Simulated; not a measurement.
# NH3, r2SCAN0: a self-consistent calculation at fixed positions

Program: an electronic-structure code (development build), plane waves with its own PAW datasets. The system is an isolated atom, molecule or cluster in a periodic box.

## Input

Lengths are in Å, energies in eV and positions fractional. Keys for the starting density, mixing and convergence are left out.

```yaml
crystal:
  lattice:
    - [9.858171, 0.0, 0.0]
    - [0.0, 10.037252, 0.0]
    - [0.0, 0.0, 10.066656]
  atoms:
    - { symbol: "N", position: [0.54369319, 0.458244891, 0.517084559] }
    - { symbol: H, position: [0.44457207, 0.438401312, 0.564635222] }
    - { symbol: H, position: [0.55542793, 0.563359821, 0.539190896] }
    - { symbol: H, position: [0.539497723, 0.436640179, 0.435364778] }
kpoints:
  mp_grid: { grid: [1, 1, 1], shift: [0, 0, 0] }
magnetization:
  spin_polarized: false
scf:
  occupations: { method: fermi_dirac, width: 0.0493 }
hamiltonian:
  pseudopotentials: { kind: paw }
  xc: r2scan0
basis:
  ecutwfc: 500
```

## Result

- Free energy: -432.2869 eV per cell, -108.0717 eV per atom (its zero depends on the PAW datasets)
- Valence electrons: 8
- k-points at the start of the run: 1
- Spin: not polarised

Electrons near each atom are the smooth valence density's integral over a sphere (radii in Å: N 1.02, H 0.66). The spheres may overlap, only waves up to 11 Å⁻¹ are summed, and the values aren't ionic charges.

| Atom | Electrons |
|---|---|
| N 1 | 5.48 |
| H 2 | 0.82 |
| H 3 | 0.85 |
| H 4 | 1.34 |

Long-wave Fourier components of the smooth valence density, as its integral over the cell times exp(-iG·r), in electrons:

| h k l | d, Å | Re | Im |
|---|---|---|---|
| 0 0 1 | 10.067 | -7.51 | 0.80 |
| 0 1 0 | 10.037 | -7.31 | -1.70 |
| 1 0 0 | 9.858 | -7.33 | 1.67 |
| 0 1 1 | 7.108 | 7.00 | 0.86 |
| 0 1 -1 | 7.108 | 6.76 | 2.32 |
| 1 0 1 | 7.043 | 6.79 | -2.30 |
| 1 0 -1 | 7.043 | 6.98 | -0.87 |
| 1 1 0 | 7.033 | 7.00 | 0.04 |
| 1 -1 0 | 7.033 | 6.42 | -3.09 |
| 1 1 1 | 5.766 | -6.61 | 0.62 |
| 1 1 -1 | 5.766 | -6.56 | -0.64 |
| 1 -1 1 | 5.766 | -5.84 | 3.58 |
| 1 -1 -1 | 5.766 | -6.23 | 2.24 |
| 0 0 2 | 5.033 | 6.23 | -1.38 |

This state isn't known to be the ground state.
